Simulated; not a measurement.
# MnScF6, PBE +U: a self-consistent calculation at fixed positions

Program: an electronic-structure code (development build), plane waves with its own PAW datasets. The cell is a known structure type with other elements put in, then strained and with its atoms displaced. It was generated, and needn't be a real material.

## Input

Lengths are in Å, energies in eV and positions fractional. Keys for the starting density, mixing and convergence are left out.

```yaml
crystal:
  lattice:
    - [5.520518, 0.088253, 0.125168]
    - [-2.68383, 4.762339, -0.03306]
    - [0.060609, -3.173921, 4.82163]
  atoms:
    - { symbol: Mn, position: [0.497281, 0.002258, 0.502286] }
    - { symbol: Sc, position: [0.983715, 0.990643, 0.000935] }
    - { symbol: F, position: [0.34601, 0.485988, 0.246686] }
    - { symbol: F, position: [0.767167, 0.104737, 0.245128] }
    - { symbol: F, position: [0.131133, 0.889291, 0.233721] }
    - { symbol: F, position: [0.652492, 0.515777, 0.755771] }
    - { symbol: F, position: [0.237066, 0.891464, 0.751466] }
    - { symbol: F, position: [0.854393, 0.098238, 0.760372] }
kpoints:
  mp_grid: { grid: [4, 5, 4], shift: [0.5, 0.0, 0.0] }
magnetization:
  spin_polarized: true
scf:
  occupations: { method: fermi_dirac, width: 0.0116 }
hamiltonian:
  pseudopotentials: { kind: paw }
  xc: pbe
  hubbard:
    projectors: all-electron-ortho-atomic
    sites: [{ species: Mn, l: d, u_eff: 1.67 }]
basis:
  ecutwfc: 420
```

## Result

- Free energy: -10891.4231 eV per cell, -1361.4279 eV per atom (its zero depends on the PAW datasets)
- Energy extrapolated to zero smearing: -10891.4230 eV per cell
- Valence electrons: 68
- k-points at the start of the run: 40
- Spin: collinear
- Total spin moment of the cell: about 4.0 μB

Electrons near each atom are the smooth valence density's integral over a sphere (radii in Å: Mn 1.40, Sc 1.40, F 0.96). The spheres may overlap, only waves up to 11 Å⁻¹ are summed, and the values aren't ionic charges. The spin moments are the program's own, from other spheres that don't overlap.

| Atom | Electrons | Spin moment, μB |
|---|---|---|
| Mn 1 | 13.70 | 3.66 |
| Sc 2 | 10.20 | 0.01 |
| F 3 | 6.64 | -0.08 |
| F 4 | 6.72 | -0.01 |
| F 5 | 6.70 | 0.02 |
| F 6 | 6.67 | -0.05 |
| F 7 | 6.68 | -0.02 |
| F 8 | 6.70 | 0.03 |

Eigenvalues of the Hubbard occupation matrices (spin up; spin down):

- Mn 1 3d: 0.48 0.98 0.99 0.99 1.00; 0.04 0.05 0.05 0.12 0.15

Long-wave Fourier components of the smooth valence density, as its integral over the cell times exp(-iG·r), in electrons:

| h k l | d, Å | Re | Im |
|---|---|---|---|
| 0 0 1 | 4.837 | -2.33 | 0.16 |
| 1 0 0 | 4.663 | -1.84 | 0.94 |
| 0 1 -1 | 4.546 | -2.03 | 0.36 |
| 1 -1 0 | 4.444 | -2.18 | 0.24 |
| 0 1 0 | 4.027 | 26.2 | 0.86 |
| 1 -1 1 | 4.018 | 26.5 | 0.04 |
| 1 0 -1 | 3.949 | 26.5 | 1.87 |
| 1 0 1 | 2.971 | 10.2 | 0.13 |
| 0 1 -2 | 2.880 | 8.86 | 0.75 |
| 1 -1 -1 | 2.831 | 9.42 | 0.80 |
| 1 1 -1 | 2.808 | 2.19 | 1.41 |
| 2 -1 0 | 2.757 | 1.13 | 1.33 |
| 1 -2 1 | 2.732 | 2.03 | 0.15 |
| 1 -1 2 | 2.510 | -5.99 | 0.08 |

This state isn't known to be the ground state.
